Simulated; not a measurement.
# PrMn2Si2, r2SCAN: a self-consistent calculation at fixed positions

Program: an electronic-structure code (development build), plane waves with its own PAW datasets. The cell is strained, with displaced atoms. It was generated, and needn't be a real material.

## Input

Lengths are in Å, energies in eV and positions fractional. Keys for the starting density, mixing and convergence are left out.

```yaml
crystal:
  lattice:
    - [-0.054344, 4.058442, 0.114048]
    - [4.021677, -0.054344, -0.04098]
    - [2.037459, 1.852345, -4.958856]
  atoms:
    - { symbol: Pr, position: [0.008906, 0.995197, 0.01178] }
    - { symbol: Mn, position: [0.748008, 0.257402, 0.470339] }
    - { symbol: Mn, position: [0.246651, 0.726139, 0.518171] }
    - { symbol: Si, position: [0.399773, 0.412211, 0.213425] }
    - { symbol: Si, position: [0.630325, 0.60619, 0.752751] }
kpoints:
  mp_grid: { grid: [5, 5, 4], shift: [0.5, 0.0, 0.0] }
magnetization:
  spin_polarized: false
scf:
  occupations: { method: fermi_dirac, width: 0.0104 }
  lower_state_search: standard
hamiltonian:
  pseudopotentials: { kind: paw }
  xc: r2scan
basis:
  ecutwfc: 500
```

## Result

- Free energy: -16034.2201 eV per cell, -3206.8440 eV per atom (its zero depends on the PAW datasets)
- Energy extrapolated to zero smearing: -16034.2172 eV per cell
- Valence electrons: 51
- k-points at the start of the run: 51
- Spin: not polarised

Electrons near each atom are the smooth valence density's integral over a sphere (radii in Å: Pr 1.40, Mn 1.40, Si 1.40). The spheres may overlap, only waves up to 11 Å⁻¹ are summed, and the values aren't ionic charges.

| Atom | Electrons |
|---|---|
| Pr 1 | 10.45 |
| Mn 2 | 14.73 |
| Mn 3 | 14.72 |
| Si 4 | 3.81 |
| Si 5 | 3.84 |

Long-wave Fourier components of the smooth valence density, as its integral over the cell times exp(-iG·r), in electrons:

| h k l | d, Å | Re | Im |
|---|---|---|---|
| 0 0 1 | 4.989 | -15.9 | -1.56 |
| 1 0 0 | 3.832 | 4.79 | -0.15 |
| 0 1 1 | 3.755 | 3.66 | -0.56 |
| 0 1 0 | 3.703 | 1.99 | 0.27 |
| 1 0 1 | 3.681 | 7.94 | -0.80 |
| 1 -1 0 | 2.892 | -13.1 | 0.18 |
| 1 1 1 | 2.817 | -13.1 | -2.70 |
| 1 0 -1 | 2.647 | 2.35 | -0.03 |
| 0 1 2 | 2.588 | 8.91 | 0.09 |
| 1 -1 -1 | 2.564 | 22.8 | -1.38 |
| 0 1 -1 | 2.538 | 9.24 | 0.41 |
| 1 0 2 | 2.501 | -0.81 | -1.25 |
| 0 0 2 | 2.494 | 20.2 | 0.40 |
| 1 1 0 | 2.481 | 22.3 | 1.10 |

This state isn't known to be the ground state.
